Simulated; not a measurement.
# Al11Mn4, revPBE: a self-consistent calculation at fixed positions

Program: an electronic-structure code (development build), plane waves with its own PAW datasets. The cell is a crystal's, with a point defect. It was generated, and needn't be a real material.

## Input

Lengths are in Å, energies in eV and positions fractional. Keys for the starting density, mixing and convergence are left out.

```yaml
crystal:
  lattice:
    - [4.986515, 0.087301, 0.016251]
    - [-2.113944, 8.524755, 0.012455]
    - [-0.885717, -0.192026, 4.794332]
  atoms:
    - { symbol: Al, position: [0.742281, 0.37872, 0.152418] }
    - { symbol: Al, position: [0.290978, 0.63598, 0.854953] }
    - { symbol: Al, position: [0.956288, 0.003773, 0.042857] }
    - { symbol: Al, position: [0.992107, 0.153203, 0.523951] }
    - { symbol: Al, position: [0.127207, 0.88607, 0.529845] }
    - { symbol: Mn, position: [0.827158, 0.378664, 0.660766] }
    - { symbol: Al, position: [0.072038, 0.589586, 0.258024] }
    - { symbol: Al, position: [0.130538, 0.338215, 0.080765] }
    - { symbol: Al, position: [0.796055, 0.682504, 0.98373] }
    - { symbol: Al, position: [0.569868, 0.179138, 0.839399] }
    - { symbol: Al, position: [0.46268, 0.90283, 0.178871] }
    - { symbol: Mn, position: [0.416835, 0.171913, 0.379911] }
    - { symbol: Mn, position: [0.574461, 0.848852, 0.647579] }
    - { symbol: Al, position: [0.361702, 0.379905, 0.554152] }
    - { symbol: Mn, position: [0.686313, 0.615646, 0.500106] }
kpoints:
  mp_grid: { grid: [4, 2, 4], shift: [0.0, 0.0, 0.5] }
magnetization:
  spin_polarized: false
scf:
  occupations: { method: fermi_dirac }
  lower_state_search: "off"
hamiltonian:
  pseudopotentials: { kind: paw }
  xc: revpbe
basis:
  ecutwfc: 420
```

## Result

- Free energy: -21537.8734 eV per cell, -1435.8582 eV per atom (its zero depends on the PAW datasets)
- Energy extrapolated to zero smearing: -21537.6989 eV per cell
- Valence electrons: 93
- k-points at the start of the run: 16
- Spin: not polarised

Electrons near each atom are the smooth valence density's integral over a sphere (radii in Å: Al 1.40, Mn 1.40). The spheres may overlap, only waves up to 11 Å⁻¹ are summed, and the values aren't ionic charges.

| Atom | Electrons |
|---|---|
| Al 1 | 3.00 |
| Al 2 | 2.42 |
| Al 3 | 2.28 |
| Al 4 | 2.56 |
| Al 5 | 2.36 |
| Mn 6 | 15.27 |
| Al 7 | 2.89 |
| Al 8 | 2.76 |
| Al 9 | 2.73 |
| Al 10 | 2.80 |
| Al 11 | 2.32 |
| Mn 12 | 15.23 |
| Mn 13 | 14.96 |
| Al 14 | 3.09 |
| Mn 15 | 14.87 |

Long-wave Fourier components of the smooth valence density, as the integral over the cell of the density times exp(-iG·r), in electrons:

| h k l | d, Å | Re | Im |
|---|---|---|---|
| 0 1 0 | 8.555 | -6.79 | -2.75 |
| 0 0 1 | 4.798 | -33.7 | 10.7 |
| 1 0 0 | 4.780 | -19.0 | 20.8 |
| 1 -1 0 | 4.644 | -2.78 | -9.39 |
| 0 2 0 | 4.278 | -9.39 | 2.16 |
| 0 1 -1 | 4.248 | 12.2 | 4.50 |
| 0 1 1 | 4.124 | -3.40 | -5.75 |
| 1 1 0 | 3.821 | -20.2 | -21.0 |
| 1 0 -1 | 3.744 | 31.8 | -14.5 |
| 1 -1 -1 | 3.636 | 8.83 | 18.6 |
| 1 -2 0 | 3.620 | 17.9 | -4.32 |
| 1 1 -1 | 3.255 | -2.47 | 12.3 |
| 0 2 -1 | 3.249 | 27.2 | 4.16 |
| 0 2 1 | 3.139 | -17.1 | 5.32 |

This state isn't known to be the ground state. Spin polarisation was switched off, and a magnetic state may lie much lower.
